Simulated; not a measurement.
# Ba2AgWN6, r2SCAN: a self-consistent calculation at fixed positions

Program: an electronic-structure code (development build), plane waves with its own PAW datasets. The cell is a known structure type with other elements put in, then strained and with its atoms displaced. It was generated, and needn't be a real material.

## Input

Lengths are in Å, energies in eV and positions fractional. Keys for the starting density, mixing and convergence are left out.

```yaml
crystal:
  lattice:
    - [-0.086338, 5.70163, 0.150088]
    - [5.834845, -0.086338, -0.111922]
    - [2.961112, 2.691169, -4.502923]
  atoms:
    - { symbol: Ba, position: [0.767902, 0.253047, 0.489313] }
    - { symbol: Ba, position: [0.239957, 0.74013, 0.523934] }
    - { symbol: Ag, position: [0.001536, 0.007316, 0.97584] }
    - { symbol: W, position: [0.477882, 0.478644, 0.033764] }
    - { symbol: "N", position: [0.206421, 0.295191, 0.012956] }
    - { symbol: "N", position: [0.240778, 0.752728, 0.041773] }
    - { symbol: "N", position: [0.774908, 0.741904, 0.999986] }
    - { symbol: "N", position: [0.730757, 0.224881, 0.994309] }
    - { symbol: "N", position: [0.26345, 0.264993, 0.440098] }
    - { symbol: "N", position: [0.703441, 0.694881, 0.579312] }
kpoints:
  mp_grid: { grid: [4, 4, 4], shift: [0.0, 0.5, 0.0] }
magnetization:
  spin_polarized: false
scf:
  occupations: { method: fermi_dirac }
  lower_state_search: "off"
hamiltonian:
  pseudopotentials: { kind: paw }
  xc: r2scan
basis:
  ecutwfc: 500
```

## Result

- Free energy: -32234.4427 eV per cell, -3223.4443 eV per atom (its zero depends on the PAW datasets)
- Energy extrapolated to zero smearing: -32234.2853 eV per cell
- Valence electrons: 83
- k-points at the start of the run: 32
- Spin: not polarised

Electrons near each atom are the smooth valence density's integral over a sphere (radii in Å: Ba 1.40, Ag 1.40, W 1.40, N 1.02). The spheres may overlap, only waves up to 11 Å⁻¹ are summed, and the values aren't ionic charges.

| Atom | Electrons |
|---|---|
| Ba 1 | 7.41 |
| Ba 2 | 7.41 |
| Ag 3 | 18.58 |
| W 4 | 13.08 |
| N 5 | 4.78 |
| N 6 | 4.67 |
| N 7 | 4.77 |
| N 8 | 4.68 |
| N 9 | 4.88 |
| N 10 | 4.61 |

Long-wave Fourier components of the smooth valence density, as its integral over the cell times exp(-iG·r), in electrons:

| h k l | d, Å | Re | Im |
|---|---|---|---|
| 0 1 1 | 4.983 | 2.80 | 2.61 |
| 1 0 0 | 4.932 | 6.56 | -1.75 |
| 0 1 0 | 4.817 | 2.36 | -2.17 |
| 1 0 1 | 4.709 | 3.30 | 2.93 |
| 0 0 1 | 4.515 | 22.5 | -0.15 |
| 1 -1 0 | 4.133 | 21.1 | 2.08 |
| 1 1 1 | 4.017 | 21.2 | 5.02 |
| 1 -1 -1 | 3.150 | 20.5 | 0.37 |
| 1 1 0 | 3.017 | 20.0 | 1.31 |
| 1 1 2 | 2.986 | 19.2 | 1.21 |
| 1 -1 1 | 2.956 | 19.2 | 2.23 |
| 0 2 1 | 2.915 | 20.0 | 3.95 |
| 2 0 1 | 2.847 | 18.9 | 1.59 |
| 1 0 -1 | 2.719 | 10.2 | -3.19 |

This state isn't known to be the ground state.
